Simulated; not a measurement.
# Lu2O8Zr2, PBE: a self-consistent calculation at fixed positions

Program: an electronic-structure code (development build), plane waves with its own PAW datasets. The cell is disordered. It was generated, and needn't be a real material.

## Input

Lengths are in Å, energies in eV and positions fractional. Keys for the starting density, mixing and convergence are left out.

```yaml
crystal:
  lattice:
    - [5.574349, 0.345383, -0.337456]
    - [1.134932, 6.22552, 0.728756]
    - [0.278829, 0.47817, 5.280304]
  atoms:
    - { symbol: Lu, position: [0.246853, 0.22851, 0.025813] }
    - { symbol: Lu, position: [0.522194, 0.350206, 0.499831] }
    - { symbol: O, position: [0.98681, 0.063495, 0.782011] }
    - { symbol: O, position: [0.433747, 0.728998, 0.743387] }
    - { symbol: O, position: [0.69517, 0.041697, 0.898435] }
    - { symbol: O, position: [0.38709, 0.992225, 0.474975] }
    - { symbol: O, position: [0.074098, 0.139777, 0.462465] }
    - { symbol: O, position: [0.053647, 0.419989, 0.463264] }
    - { symbol: O, position: [0.869496, 0.434413, 0.727154] }
    - { symbol: O, position: [0.286156, 0.754643, 0.437201] }
    - { symbol: Zr, position: [0.781022, 0.631687, 0.069511] }
    - { symbol: Zr, position: [0.840454, 0.855087, 0.507148] }
kpoints:
  mp_grid: { grid: [4, 3, 4], shift: [0.5, 0.0, 0.5] }
magnetization:
  spin_polarized: false
scf:
  occupations: { method: fermi_dirac }
  lower_state_search: "off"
hamiltonian:
  pseudopotentials: { kind: paw }
  xc: pbe
basis:
  ecutwfc: 420
```

## Result

- Free energy: -42354.7162 eV per cell, -3529.5597 eV per atom (its zero depends on the PAW datasets)
- Energy extrapolated to zero smearing: -42354.5690 eV per cell
- Valence electrons: 122
- k-points at the start of the run: 24
- Spin: not polarised

Electrons near each atom are the smooth valence density's integral over a sphere (radii in Å: Lu 1.40, O 0.95, Zr 1.40). The spheres may overlap, only waves up to 11 Å⁻¹ are summed, and the values aren't ionic charges.

| Atom | Electrons |
|---|---|
| Lu 1 | 22.67 |
| Lu 2 | 22.76 |
| O 3 | 5.44 |
| O 4 | 5.40 |
| O 5 | 5.47 |
| O 6 | 5.49 |
| O 7 | 5.47 |
| O 8 | 5.45 |
| O 9 | 5.51 |
| O 10 | 5.42 |
| Zr 11 | 9.88 |
| Zr 12 | 9.78 |

Long-wave Fourier components of the smooth valence density, as its integral over the cell times exp(-iG·r), in electrons:

| h k l | d, Å | Re | Im |
|---|---|---|---|
| 0 1 0 | 6.049 | -1.70 | -26.5 |
| 1 0 0 | 5.436 | -7.41 | -7.45 |
| 0 0 1 | 5.182 | -17.4 | 7.03 |
| 1 1 0 | 4.624 | -13.1 | -1.53 |
| 0 1 1 | 4.442 | 5.44 | -0.66 |
| 1 0 -1 | 3.855 | 20.6 | -7.63 |
| 1 1 1 | 3.678 | -28.5 | -2.23 |
| 1 0 1 | 3.655 | 3.54 | -5.32 |
| 1 -1 0 | 3.638 | 27.0 | -11.5 |
| 0 1 -1 | 3.571 | 7.51 | -7.49 |
| 1 1 -1 | 3.260 | -32.1 | -21.0 |
| 1 -1 -1 | 3.242 | 20.4 | 14.2 |
| 0 2 0 | 3.025 | -16.6 | 8.34 |
| 1 2 0 | 2.957 | 4.06 | 8.73 |

This state isn't known to be the ground state.
